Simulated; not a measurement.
# Ir2Ga2, PBE: a self-consistent calculation at fixed positions

Program: an electronic-structure code (development build), plane waves with its own PAW datasets. The cell is strained, with displaced atoms. It was generated, and needn't be a real material.

## Input

Lengths are in Å, energies in eV and positions fractional. Keys for the starting density, mixing and convergence are left out.

```yaml
crystal:
  lattice:
    - [3.078865, 0.08067, -3.055204]
    - [0.037221, 2.958795, -0.04345]
    - [3.060951, -0.006229, 3.03729]
  atoms:
    - { symbol: Ir, position: [0.024814, 0.410685, 0.540819] }
    - { symbol: Ir, position: [0.428462, 0.454534, 0.012617] }
    - { symbol: Ga, position: [0.97733, 0.056565, 0.963013] }
    - { symbol: Ga, position: [0.543092, 0.995203, 0.47806] }
kpoints:
  mp_grid: { grid: [4, 6, 4], shift: [0.5, 0.5, 0.5] }
magnetization:
  spin_polarized: false
scf:
  occupations: { method: fermi_dirac }
  lower_state_search: "off"
hamiltonian:
  pseudopotentials: { kind: paw }
  xc: pbe
basis:
  ecutwfc: 420
```

## Result

- Free energy: -31436.1519 eV per cell, -7859.0380 eV per atom (its zero depends on the PAW datasets)
- Energy extrapolated to zero smearing: -31436.1283 eV per cell
- Valence electrons: 60
- k-points at the start of the run: 48
- Spin: not polarised

Electrons near each atom are the smooth valence density's integral over a sphere (radii in Å: Ir 1.40, Ga 1.40). The spheres may overlap, only waves up to 11 Å⁻¹ are summed, and the values aren't ionic charges.

| Atom | Electrons |
|---|---|
| Ir 1 | 16.43 |
| Ir 2 | 16.25 |
| Ga 3 | 13.06 |
| Ga 4 | 12.51 |

Long-wave Fourier components of the smooth valence density, as its integral over the cell times exp(-iG·r), in electrons:

| h k l | d, Å | Re | Im |
|---|---|---|---|
| 1 0 0 | 4.335 | 1.43 | -3.34 |
| 0 0 1 | 4.312 | 0.20 | 3.28 |
| 1 0 1 | 3.069 | -1.24 | 2.58 |
| 1 0 -1 | 3.045 | -1.31 | -10.7 |
| 0 1 0 | 2.957 | -0.30 | -11.0 |
| 1 1 0 | 2.487 | -1.38 | 2.38 |
| 0 1 -1 | 2.442 | -3.33 | -0.66 |
| 0 1 1 | 2.435 | -0.12 | -1.59 |
| 1 -1 0 | 2.401 | 1.17 | 12.4 |
| 2 0 0 | 2.167 | 23.6 | 1.37 |
| 1 1 1 | 2.156 | 26.1 | 4.29 |
| 0 0 2 | 2.156 | 25.6 | 1.08 |
| 1 1 -1 | 2.153 | 22.9 | 2.78 |
| 1 -1 1 | 2.104 | 22.1 | -0.96 |

This state isn't known to be the ground state.
